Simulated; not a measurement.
# K2As2Pb2, a composed functional: a self-consistent calculation at fixed positions

Program: an electronic-structure code (development build), plane waves with its own PAW datasets. The cell is a known structure type with other elements put in, then strained and with its atoms displaced. It was generated, and needn't be a real material.

## Input

Lengths are in Å, energies in eV and positions fractional. Keys for the starting density, mixing and convergence are left out.

```yaml
crystal:
  lattice:
    - [4.292922, 0.024743, 0.065206]
    - [-2.125032, 3.555659, -0.028439]
    - [0.204125, 0.015051, 13.394887]
  atoms:
    - { symbol: K, position: [0.347325, 0.633456, 0.958704] }
    - { symbol: K, position: [0.658462, 0.356366, 0.489703] }
    - { symbol: As, position: [0.341898, 0.720007, 0.671997] }
    - { symbol: As, position: [0.650123, 0.346334, 0.172609] }
    - { symbol: Pb, position: [0.060321, 0.022848, 0.273761] }
    - { symbol: Pb, position: [0.052296, 0.002106, 0.780334] }
kpoints:
  mp_grid: { grid: [3, 3, 1], shift: [0, 0, 0] }
magnetization:
  spin_polarized: false
scf:
  occupations: { method: fermi_dirac }
hamiltonian:
  pseudopotentials: { kind: paw }
  xc:
    exchange: pbe
    correlation: pbe
    exx: { coeff: 0.105, omega: 0.15 }
basis:
  ecutwfc: 420
```

## Result

The hybrid ran on the mesh above. Its free energy and density were then corrected to a 5×5×2 mesh, by adding the change that a PBE run showed between the two meshes.

- Free energy: -36606.4063 eV per cell, -6101.0677 eV per atom (its zero depends on the PAW datasets)
- Valence electrons: 76
- k-points at the start of the run: 5
- Spin: not polarised

Electrons near each atom are the smooth valence density's integral over a sphere (radii in Å: K 1.40, As 1.40, Pb 1.40). The spheres may overlap, only waves up to 11 Å⁻¹ are summed, and the values aren't ionic charges.

| Atom | Electrons |
|---|---|
| K 1 | 7.84 |
| K 2 | 7.83 |
| As 3 | 14.03 |
| As 4 | 14.01 |
| Pb 5 | 12.08 |
| Pb 6 | 12.10 |

Long-wave Fourier components of the smooth valence density, as its integral over the cell times exp(-iG·r), in electrons:

| h k l | d, Å | Re | Im |
|---|---|---|---|
| 0 0 1 | 13.390 | 0.23 | 1.51 |
| 0 0 2 | 6.695 | -24.0 | -9.99 |
| 0 0 3 | 4.463 | -2.82 | 4.05 |
| 1 0 0 | 3.697 | -2.51 | -6.37 |
| 1 -1 0 | 3.659 | 2.16 | -7.42 |
| 1 0 1 | 3.588 | 17.6 | -0.94 |
| 0 1 0 | 3.568 | 1.64 | 0.15 |
| 1 -1 1 | 3.552 | -14.4 | -2.23 |
| 1 0 -1 | 3.539 | -17.3 | -0.66 |
| 1 -1 -1 | 3.507 | 20.2 | 6.34 |
| 0 1 1 | 3.449 | -21.7 | 2.34 |
| 0 1 -1 | 3.446 | 18.2 | -3.64 |
| 0 0 4 | 3.348 | 12.7 | 15.5 |
| 1 0 2 | 3.274 | -10.0 | 19.4 |

This state isn't known to be the ground state.
